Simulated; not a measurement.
# InTbAu2, r2SCAN: a self-consistent calculation at fixed positions

Program: an electronic-structure code (development build), plane waves with its own PAW datasets. The cell is strained, with displaced atoms. It was generated, and needn't be a real material.

## Input

Lengths are in Å, energies in eV and positions fractional. Keys for the starting density, mixing and convergence are left out.

```yaml
crystal:
  lattice:
    - [0.016106, 3.422195, 3.459303]
    - [3.456665, 0.001066, 3.474343]
    - [3.483247, 3.463816, -0.025516]
  atoms:
    - { symbol: In, position: [0.004684, 0.939252, 0.004142] }
    - { symbol: Tb, position: [0.426271, 0.534758, 0.529523] }
    - { symbol: Au, position: [0.411454, 0.163231, 0.123048] }
    - { symbol: Au, position: [0.724255, 0.866977, 0.675094] }
kpoints:
  mp_grid: { grid: [5, 5, 5], shift: [0.0, 0.5, 0.5] }
magnetization:
  spin_polarized: false
scf:
  occupations: { method: fermi_dirac }
  lower_state_search: standard
hamiltonian:
  pseudopotentials: { kind: paw }
  xc: r2scan
basis:
  ecutwfc: 500
```

## Result

- Free energy: -41890.7510 eV per cell, -10472.6877 eV per atom (its zero depends on the PAW datasets)
- Energy extrapolated to zero smearing: -41890.6786 eV per cell
- Valence electrons: 70
- k-points at the start of the run: 63
- Spin: not polarised

Electrons near each atom are the smooth valence density's integral over a sphere (radii in Å: In 1.40, Tb 1.40, Au 1.40). The spheres may overlap, only waves up to 11 Å⁻¹ are summed, and the values aren't ionic charges.

| Atom | Electrons |
|---|---|
| In 1 | 11.74 |
| Tb 2 | 17.09 |
| Au 3 | 18.26 |
| Au 4 | 18.11 |

Long-wave Fourier components of the smooth valence density, as the integral over the cell of the density times exp(-iG·r), in electrons:

| h k l | d, Å | Re | Im |
|---|---|---|---|
| 0 0 1 | 4.033 | -0.63 | 5.14 |
| 1 1 1 | 3.994 | -11.2 | 1.46 |
| 0 1 0 | 3.992 | 12.1 | 4.89 |
| 1 0 0 | 3.968 | -17.5 | 0.03 |
| 1 1 0 | 3.479 | -2.33 | 19.2 |
| 0 1 1 | 3.462 | 4.07 | -11.5 |
| 1 0 1 | 3.442 | -2.65 | -1.92 |
| 0 1 -1 | 2.461 | 28.0 | -9.17 |
| 1 0 -1 | 2.458 | 20.6 | -6.27 |
| 1 1 2 | 2.456 | 28.5 | 12.6 |
| 1 2 1 | 2.450 | 26.6 | 2.69 |
| 2 1 1 | 2.433 | 30.8 | 1.21 |
| 1 -1 0 | 2.426 | 18.9 | 1.58 |
| 1 1 -1 | 2.106 | -3.41 | 0.00 |

This state isn't known to be the ground state. Spin polarisation was switched off, and a magnetic state may lie much lower.
